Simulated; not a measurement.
# GeLiIn, PBEsol with spin-orbit coupling: a self-consistent calculation at fixed positions

Program: an electronic-structure code (development build), plane waves with its own PAW datasets. The cell is a known structure type with other elements put in, at an estimated volume. It was generated, and needn't be a real material.

## Input

Lengths are in Å, energies in eV and positions fractional. Keys for the starting density, mixing and convergence are left out.

```yaml
crystal:
  lattice:
    - [0.0, 3.258173, 3.258173]
    - [3.258173, 0.0, 3.258173]
    - [3.258173, 3.258173, 0.0]
  atoms:
    - { symbol: Ge, position: [0.5, 0.5, 0.5] }
    - { symbol: Li, position: [0.75, 0.75, 0.75] }
    - { symbol: In, position: [0.25, 0.25, 0.25] }
kpoints:
  mp_grid: { grid: [5, 5, 5], shift: [0.0, 0.0, 0.0] }
magnetization:
  noncollinear: true
  spin_orbit: true
scf:
  occupations: { method: fermi_dirac }
hamiltonian:
  pseudopotentials: { kind: paw_fr }
  xc: pbesol
basis:
  ecutwfc: 420
```

## Result

- Free energy: -9984.4877 eV per cell, -3328.1626 eV per atom (its zero depends on the PAW datasets)
- Energy extrapolated to zero smearing: -9984.4782 eV per cell
- Valence electrons: 30
- k-points at the start of the run: 10
- Spin: spinor wavefunctions, with every site's spin moment under 0.01 μB

Electrons near each atom are the smooth valence density's integral over a sphere (radii in Å: Ge 1.40, Li 1.40, In 1.40). The spheres may overlap, only waves up to 11 Å⁻¹ are summed, and the values aren't ionic charges.

| Atom | Electrons |
|---|---|
| Ge 1 | 12.79 |
| Li 2 | 2.55 |
| In 3 | 11.45 |

Long-wave Fourier components of the smooth valence density, as its integral over the cell times exp(-iG·r), in electrons:

| h k l | d, Å | Re | Im |
|---|---|---|---|
| 0 1 0 | 3.762 | -10.9 | -6.92 |
| 1 0 0 | 3.762 | -10.9 | -6.92 |
| 0 0 1 | 3.762 | -10.9 | -6.92 |
| 1 1 1 | 3.762 | -10.9 | 6.92 |
| 0 1 1 | 3.258 | 0.18 | 0.00 |
| 1 0 1 | 3.258 | 0.18 | 0.00 |
| 1 1 0 | 3.258 | 0.18 | 0.00 |
| 1 -1 0 | 2.304 | 15.4 | 0.00 |
| 0 1 -1 | 2.304 | 15.4 | 0.00 |
| 1 0 -1 | 2.304 | 15.4 | 0.00 |
| 1 2 1 | 2.304 | 15.4 | 0.00 |
| 2 1 1 | 2.304 | 15.4 | 0.00 |
| 1 1 2 | 2.304 | 15.4 | 0.00 |
| 1 -1 1 | 1.965 | -7.10 | -3.11 |

This state isn't known to be the ground state.
